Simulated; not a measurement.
# Pd2Nb, r2SCAN +U: a self-consistent calculation at fixed positions

Program: an electronic-structure code (development build), plane waves with its own PAW datasets. The cell is a known structure type with other elements put in, at an estimated volume. It was generated, and needn't be a real material.

## Input

Lengths are in Å, energies in eV and positions fractional. Keys for the starting density, mixing and convergence are left out.

```yaml
crystal:
  lattice:
    - [0.0, 0.0, 3.806647]
    - [2.90872, 0.0, 0.0]
    - [1.45436, 4.216941, -1.903323]
  atoms:
    - { symbol: Pd, position: [0.339, 0.661, 0.678] }
    - { symbol: Pd, position: [0.661, 0.339, 0.322] }
    - { symbol: Nb, position: [0.0, 0.0, 0.0] }
kpoints:
  mp_grid: { grid: [5, 7, 4], shift: [0.0, 0.5, 0.0] }
magnetization:
  spin_polarized: false
scf:
  occupations: { method: fermi_dirac, width: 0.0198 }
  lower_state_search: "off"
hamiltonian:
  pseudopotentials: { kind: paw }
  xc: r2scan
  hubbard: { projectors: atomic, sites: [{ species: Nb, l: d, u_eff: 1.45 }] }
basis:
  ecutwfc: 500
```

## Result

- Free energy: -18534.6564 eV per cell, -6178.2188 eV per atom (its zero depends on the PAW datasets)
- Energy extrapolated to zero smearing: -18534.6555 eV per cell
- Valence electrons: 49
- k-points at the start of the run: 71
- Spin: not polarised

Electrons near each atom are the smooth valence density's integral over a sphere (radii in Å: Pd 1.40, Nb 1.40). The spheres may overlap, only waves up to 11 Å⁻¹ are summed, and the values aren't ionic charges.

| Atom | Electrons |
|---|---|
| Pd 1 | 17.53 |
| Pd 2 | 17.53 |
| Nb 3 | 11.35 |

Eigenvalues of the Hubbard occupation matrices (for one spin):

- Nb 3 4d: 0.50 0.54 0.60 0.64 0.66

Long-wave Fourier components of the smooth valence density, as its integral over the cell times exp(-iG·r), in electrons:

| h k l | d, Å | Re | Im |
|---|---|---|---|
| 0 0 1 | 4.217 | -3.39 | 0.00 |
| 1 0 0 | 3.470 | -5.92 | 0.00 |
| 1 0 -1 | 3.470 | -5.92 | 0.00 |
| 0 1 0 | 2.750 | -5.46 | 0.00 |
| 0 1 1 | 2.750 | -5.46 | 0.00 |
| 1 1 0 | 2.311 | 22.7 | 0.00 |
| 1 -1 -1 | 2.311 | 22.6 | 0.00 |
| 1 0 1 | 2.261 | 22.0 | 0.00 |
| 1 0 -2 | 2.261 | 22.0 | 0.00 |
| 0 0 2 | 2.108 | -5.83 | 0.00 |
| 1 1 1 | 2.027 | -2.81 | 0.00 |
| 1 1 -1 | 2.027 | -2.81 | 0.00 |
| 1 -1 0 | 2.027 | -2.81 | 0.00 |
| 1 -1 -2 | 2.027 | -2.81 | 0.00 |

This state isn't known to be the ground state.
